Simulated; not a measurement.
# MnSn6Gd2, PBE: a self-consistent calculation at fixed positions

Program: an electronic-structure code (development build), plane waves with its own PAW datasets. The cell is a known structure type with other elements put in, then strained and with its atoms displaced. It was generated, and needn't be a real material.

## Input

Lengths are in Å, energies in eV and positions fractional. Keys for the starting density, mixing and convergence are left out.

```yaml
crystal:
  lattice:
    - [-0.021276, 4.622861, 4.618451]
    - [4.565405, -0.035309, 4.632484]
    - [4.582223, 4.653713, -0.052128]
  atoms:
    - { symbol: Mn, position: [0.519635, 0.472336, 0.520265] }
    - { symbol: Sn, position: [0.782668, 0.164078, 0.226125] }
    - { symbol: Sn, position: [0.171701, 0.83541, 0.226782] }
    - { symbol: Sn, position: [0.183829, 0.792142, 0.834508] }
    - { symbol: Sn, position: [0.802407, 0.237437, 0.773067] }
    - { symbol: Sn, position: [0.178814, 0.244887, 0.788198] }
    - { symbol: Sn, position: [0.756065, 0.806841, 0.20797] }
    - { symbol: Gd, position: [0.250437, 0.169934, 0.260697] }
    - { symbol: Gd, position: [0.674375, 0.806641, 0.787328] }
kpoints:
  mp_grid: { grid: [4, 4, 4], shift: [0.0, 0.5, 0.0] }
magnetization:
  spin_polarized: false
scf:
  occupations: { method: fermi_dirac }
  lower_state_search: "off"
hamiltonian:
  pseudopotentials: { kind: paw }
  xc: pbe
basis:
  ecutwfc: 420
```

## Result

- Free energy: -58689.3613 eV per cell, -6521.0401 eV per atom (its zero depends on the PAW datasets)
- Energy extrapolated to zero smearing: -58688.5055 eV per cell
- Valence electrons: 135
- k-points at the start of the run: 32
- Spin: not polarised

Electrons near each atom are the smooth valence density's integral over a sphere (radii in Å: Mn 1.40, Sn 1.40, Gd 1.40). The spheres may overlap, only waves up to 11 Å⁻¹ are summed, and the values aren't ionic charges.

| Atom | Electrons |
|---|---|
| Mn 1 | 14.41 |
| Sn 2 | 12.84 |
| Sn 3 | 12.82 |
| Sn 4 | 12.59 |
| Sn 5 | 12.67 |
| Sn 6 | 12.62 |
| Sn 7 | 12.70 |
| Gd 8 | 16.09 |
| Gd 9 | 15.97 |

Long-wave Fourier components of the smooth valence density, as its integral over the cell times exp(-iG·r), in electrons:

| h k l | d, Å | Re | Im |
|---|---|---|---|
| 0 0 1 | 5.385 | 5.88 | -0.08 |
| 0 1 0 | 5.359 | 19.4 | -2.46 |
| 1 0 0 | 5.338 | 1.45 | 2.58 |
| 1 1 1 | 5.305 | -1.86 | -0.34 |
| 1 0 1 | 4.656 | 9.32 | -4.27 |
| 1 1 0 | 4.651 | 9.36 | -6.61 |
| 0 1 1 | 4.584 | 14.9 | -4.76 |
| 0 1 -1 | 3.314 | 17.1 | 20.3 |
| 1 0 -1 | 3.279 | 19.2 | 2.48 |
| 1 -1 0 | 3.268 | 18.4 | 2.25 |
| 2 1 1 | 3.267 | 19.4 | 6.08 |
| 1 1 2 | 3.265 | 20.8 | 3.22 |
| 1 2 1 | 3.252 | 16.0 | -1.80 |
| 1 1 -1 | 2.818 | -13.6 | 0.37 |

This state isn't known to be the ground state.
